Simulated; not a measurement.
# Ho2Co2AlC, r2SCAN: a self-consistent calculation at fixed positions

Program: an electronic-structure code (development build), plane waves with its own PAW datasets. The cell is disordered. It was generated, and needn't be a real material.

## Input

Lengths are in Å, energies in eV and positions fractional. Keys for the starting density, mixing and convergence are left out.

```yaml
crystal:
  lattice:
    - [4.429398, -0.032577, 0.926449]
    - [0.368304, 5.059522, -0.048426]
    - [-0.486332, -0.983517, 4.79647]
  atoms:
    - { symbol: Ho, position: [0.309652, 0.038326, 0.984267] }
    - { symbol: Ho, position: [0.847944, 0.60031, 0.997389] }
    - { symbol: Co, position: [0.386715, 0.756209, 0.428181] }
    - { symbol: Co, position: [0.419321, 0.394585, 0.65152] }
    - { symbol: Al, position: [0.964323, 0.30131, 0.464943] }
    - { symbol: C, position: [0.64213, 0.06097, 0.34948] }
kpoints:
  mp_grid: { grid: [4, 4, 4], shift: [0.5, 0.5, 0.0] }
magnetization:
  spin_polarized: false
scf:
  occupations: { method: fermi_dirac }
  lower_state_search: standard
hamiltonian:
  pseudopotentials: { kind: paw }
  xc: r2scan
basis:
  ecutwfc: 500
```

## Result

- Free energy: -33707.8970 eV per cell, -5617.9828 eV per atom (its zero depends on the PAW datasets)
- Energy extrapolated to zero smearing: -33707.4866 eV per cell
- Valence electrons: 83
- k-points at the start of the run: 32
- Spin: not polarised

Electrons near each atom are the smooth valence density's integral over a sphere (radii in Å: Ho 1.40, Co 1.39, Al 1.40, C 1.06). The spheres may overlap, only waves up to 11 Å⁻¹ are summed, and the values aren't ionic charges.

| Atom | Electrons |
|---|---|
| Ho 1 | 19.06 |
| Ho 2 | 19.00 |
| Co 3 | 16.58 |
| Co 4 | 16.86 |
| Al 5 | 2.44 |
| C 6 | 3.61 |

Long-wave Fourier components of the smooth valence density, as its integral over the cell times exp(-iG·r), in electrons:

| h k l | d, Å | Re | Im |
|---|---|---|---|
| 0 1 0 | 4.935 | -6.02 | 9.07 |
| 0 0 1 | 4.769 | 8.50 | 4.62 |
| 1 0 0 | 4.484 | -21.1 | -16.0 |
| 0 1 -1 | 3.893 | -5.20 | 9.83 |
| 1 0 1 | 3.483 | 23.8 | 4.23 |
| 1 1 0 | 3.472 | -9.84 | -13.2 |
| 1 -1 0 | 3.184 | -0.17 | -18.6 |
| 0 1 1 | 3.100 | 17.8 | -10.3 |
| 1 0 -1 | 3.086 | 14.3 | 12.4 |
| 1 -1 1 | 2.984 | 8.50 | -19.6 |
| 1 1 -1 | 2.897 | -18.8 | -13.9 |
| 1 1 1 | 2.725 | -38.6 | -13.0 |
| 0 2 0 | 2.467 | 6.65 | -5.90 |
| 0 2 -1 | 2.424 | 30.1 | -29.8 |

This state isn't known to be the ground state.
